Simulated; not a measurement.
# AgTlN2, a composed functional: a self-consistent calculation at fixed positions

Program: an electronic-structure code (development build), plane waves with its own PAW datasets. The cell is a known structure type with other elements put in, at an estimated volume. It was generated, and needn't be a real material.

## Input

Lengths are in Å, energies in eV and positions fractional. Keys for the starting density, mixing and convergence are left out.

```yaml
crystal:
  lattice:
    - [0.0, 3.16743, 0.0]
    - [3.16743, 0.0, 0.0]
    - [1.583715, 1.583715, -6.149016]
  atoms:
    - { symbol: Ag, position: [0.75, 0.25, 0.5] }
    - { symbol: Tl, position: [0.0, 0.0, 0.0] }
    - { symbol: "N", position: [0.369, 0.369, 0.262] }
    - { symbol: "N", position: [0.631, 0.631, 0.738] }
kpoints:
  mp_grid: { grid: [4, 4, 2], shift: [0, 0, 0] }
magnetization:
  spin_polarized: false
scf:
  occupations: { method: fermi_dirac }
hamiltonian:
  pseudopotentials: { kind: paw }
  xc:
    exchange: pbe
    correlation: pbe
    exx: [{ coeff: 0.263, omega: 0.856 }, { coeff: 0.103 }]
basis:
  ecutwfc: 420
```

## Result

The hybrid ran on the mesh above. Its free energy and density were then corrected to a 6×6×3 mesh, by adding the change that a PBE run showed between the two meshes.

- Free energy: -19799.2741 eV per cell, -4949.8185 eV per atom (its zero depends on the PAW datasets)
- Valence electrons: 42
- k-points at the start of the run: 14
- Spin: not polarised

Electrons near each atom are the smooth valence density's integral over a sphere (radii in Å: Ag 1.40, Tl 1.40, N 1.02). The spheres may overlap, only waves up to 11 Å⁻¹ are summed, and the values aren't ionic charges.

| Atom | Electrons |
|---|---|
| Ag 1 | 18.22 |
| Tl 2 | 11.12 |
| N 3 | 4.48 |
| N 4 | 4.48 |

Long-wave Fourier components of the smooth valence density, as its integral over the cell times exp(-iG·r), in electrons:

| h k l | d, Å | Re | Im |
|---|---|---|---|
| 0 0 1 | 6.149 | -6.79 | 0.00 |
| 0 0 2 | 3.075 | 13.1 | 0.00 |
| 0 1 0 | 3.067 | 2.42 | -12.7 |
| 0 1 1 | 3.067 | 2.42 | 12.7 |
| 1 0 0 | 3.067 | 2.42 | 12.7 |
| 1 0 1 | 3.067 | 2.42 | -12.7 |
| 0 1 2 | 2.506 | 9.85 | -10.9 |
| 0 1 -1 | 2.506 | 9.84 | 10.9 |
| 1 0 2 | 2.506 | 9.85 | 10.9 |
| 1 0 -1 | 2.506 | 9.84 | -10.9 |
| 1 1 1 | 2.240 | -0.24 | 0.00 |
| 1 -1 0 | 2.240 | -0.23 | 0.00 |
| 1 1 0 | 2.104 | 12.9 | 0.00 |
| 1 1 2 | 2.104 | 12.9 | 0.00 |

This state isn't known to be the ground state.
